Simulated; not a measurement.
# Ru4Nd2Co4Bi2, PBE: a self-consistent calculation at fixed positions

Program: an electronic-structure code (development build), plane waves with its own PAW datasets. The cell is a stack of two films. It was generated, and needn't be a real material.

## Input

Lengths are in Å, energies in eV and positions fractional. Keys for the starting density, mixing and convergence are left out.

```yaml
crystal:
  lattice:
    - [5.450583, -0.007875, -0.013082]
    - [0.007886, -5.448766, 0.017288]
    - [-0.019713, -0.026015, 8.206482]
  atoms:
    - { symbol: Ru, position: [0.115821, 0.392242, 0.431993] }
    - { symbol: Ru, position: [0.14976, 0.856509, 0.454218] }
    - { symbol: Ru, position: [0.348353, 0.132578, 0.216984] }
    - { symbol: Ru, position: [0.879328, 0.161958, 0.164509] }
    - { symbol: Nd, position: [0.613238, 0.618359, 0.301191] }
    - { symbol: Nd, position: [0.09592, 0.630888, 0.035644] }
    - { symbol: Co, position: [0.604321, 0.207388, 0.88027] }
    - { symbol: Co, position: [0.397992, 0.437118, 0.648906] }
    - { symbol: Co, position: [0.814917, 0.470723, 0.681624] }
    - { symbol: Co, position: [0.573199, 0.709082, 0.91144] }
    - { symbol: Bi, position: [0.56146, 0.989464, 0.572256] }
    - { symbol: Bi, position: [0.119862, 0.975429, 0.788437] }
kpoints:
  mp_grid: { grid: [4, 4, 3], shift: [0.0, 0.0, 0.5] }
magnetization:
  spin_polarized: false
scf:
  occupations: { method: fermi_dirac }
  lower_state_search: "off"
hamiltonian:
  pseudopotentials: { kind: paw }
  xc: pbe
basis:
  ecutwfc: 420
```

## Result

- Free energy: -83464.3777 eV per cell, -6955.3648 eV per atom (its zero depends on the PAW datasets)
- Energy extrapolated to zero smearing: -83463.5886 eV per cell
- Valence electrons: 190
- k-points at the start of the run: 26
- Spin: not polarised

Electrons near each atom are the smooth valence density's integral over a sphere (radii in Å: Ru 1.40, Nd 1.40, Co 1.39, Bi 1.40). The spheres may overlap, only waves up to 11 Å⁻¹ are summed, and the values aren't ionic charges.

| Atom | Electrons |
|---|---|
| Ru 1 | 15.08 |
| Ru 2 | 15.11 |
| Ru 3 | 14.97 |
| Ru 4 | 14.86 |
| Nd 5 | 11.56 |
| Nd 6 | 11.62 |
| Co 7 | 16.37 |
| Co 8 | 16.66 |
| Co 9 | 16.44 |
| Co 10 | 16.32 |
| Bi 11 | 12.97 |
| Bi 12 | 12.89 |

Long-wave Fourier components of the smooth valence density, as its integral over the cell times exp(-iG·r), in electrons:

| h k l | d, Å | Re | Im |
|---|---|---|---|
| 0 0 1 | 8.206 | -8.61 | 14.4 |
| 1 0 0 | 5.450 | -13.7 | -3.38 |
| 0 1 0 | 5.449 | -6.43 | -10.4 |
| 0 1 1 | 4.553 | 5.07 | -11.1 |
| 1 0 -1 | 4.550 | 7.00 | 36.1 |
| 1 0 1 | 4.530 | -20.2 | 1.27 |
| 0 1 -1 | 4.526 | 12.9 | 13.2 |
| 0 0 2 | 4.103 | -6.86 | 1.05 |
| 1 1 0 | 3.859 | 4.91 | -9.16 |
| 1 -1 0 | 3.848 | -3.73 | -10.9 |
| 1 -1 -1 | 3.494 | -15.4 | 3.45 |
| 1 1 1 | 3.494 | 4.98 | 11.5 |
| 1 1 -1 | 3.491 | 13.8 | -10.0 |
| 1 -1 1 | 3.473 | 10.8 | 0.44 |

This state isn't known to be the ground state.
